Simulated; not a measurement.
# Tl4S4, a composed functional: a self-consistent calculation at fixed positions

Program: an electronic-structure code (development build), plane waves with its own PAW datasets. The cell is strained, with displaced atoms. It was generated, and needn't be a real material.

## Input

Lengths are in Å, energies in eV and positions fractional. Keys for the starting density, mixing and convergence are left out.

```yaml
crystal:
  lattice:
    - [-3.913058, 3.918382, 3.415645]
    - [3.857933, -4.028967, 3.479148]
    - [3.958508, 4.074417, -3.542265]
  atoms:
    - { symbol: Tl, position: [0.741111, 0.249923, 0.503931] }
    - { symbol: Tl, position: [0.255559, 0.7497, 0.507085] }
    - { symbol: Tl, position: [0.275109, 0.262703, 0.008579] }
    - { symbol: Tl, position: [0.738402, 0.750319, 0.991779] }
    - { symbol: S, position: [0.680023, 0.175918, 0.857008] }
    - { symbol: S, position: [0.170143, 0.315772, 0.497314] }
    - { symbol: S, position: [0.314197, 0.822365, 0.132858] }
    - { symbol: S, position: [0.817972, 0.673193, 0.494328] }
kpoints:
  mp_grid: { grid: [4, 4, 3], shift: [0.0, 0.5, 0.5] }
magnetization:
  spin_polarized: false
scf:
  occupations: { method: cold, width: 0.2281 }
  lower_state_search: "off"
hamiltonian:
  pseudopotentials: { kind: paw }
  xc:
    exchange: { pbe: { weight: 1.0, kappa: 0.53, mu: 0.2156 } }
    correlation: lda
basis:
  ecutwfc: 420
```

## Result

- Free energy: -49740.6272 eV per cell, -6217.5784 eV per atom (its zero depends on the PAW datasets)
- Energy extrapolated to zero smearing: -49740.6293 eV per cell
- Valence electrons: 76
- k-points at the start of the run: 24
- Spin: not polarised

Electrons near each atom are the smooth valence density's integral over a sphere (radii in Å: Tl 1.40, S 1.32). The spheres may overlap, only waves up to 11 Å⁻¹ are summed, and the values aren't ionic charges.

| Atom | Electrons |
|---|---|
| Tl 1 | 11.27 |
| Tl 2 | 11.26 |
| Tl 3 | 11.17 |
| Tl 4 | 11.17 |
| S 5 | 5.21 |
| S 6 | 5.20 |
| S 7 | 5.18 |
| S 8 | 5.21 |

Long-wave Fourier components of the smooth valence density, as its integral over the cell times exp(-iG·r), in electrons:

| h k l | d, Å | Re | Im |
|---|---|---|---|
| 0 0 1 | 5.618 | -3.33 | 0.63 |
| 1 -1 0 | 5.556 | -3.66 | -0.33 |
| 0 1 -1 | 5.302 | 0.77 | 0.14 |
| 1 0 -1 | 5.210 | -0.79 | -0.03 |
| 1 0 0 | 5.138 | -2.88 | 0.16 |
| 0 1 0 | 5.129 | -0.70 | -0.08 |
| 1 -1 1 | 3.995 | 25.1 | -0.83 |
| 1 -1 -1 | 3.908 | 25.6 | 0.92 |
| 1 1 -1 | 3.446 | -18.0 | 0.81 |
| 0 1 -2 | 3.219 | -7.54 | 0.33 |
| 1 -2 1 | 3.177 | 8.33 | 0.12 |
| 1 0 -2 | 3.175 | 7.83 | -0.33 |
| 1 0 1 | 3.127 | -9.62 | -0.36 |
| 2 -1 0 | 3.123 | 6.32 | 0.44 |

This state isn't known to be the ground state.
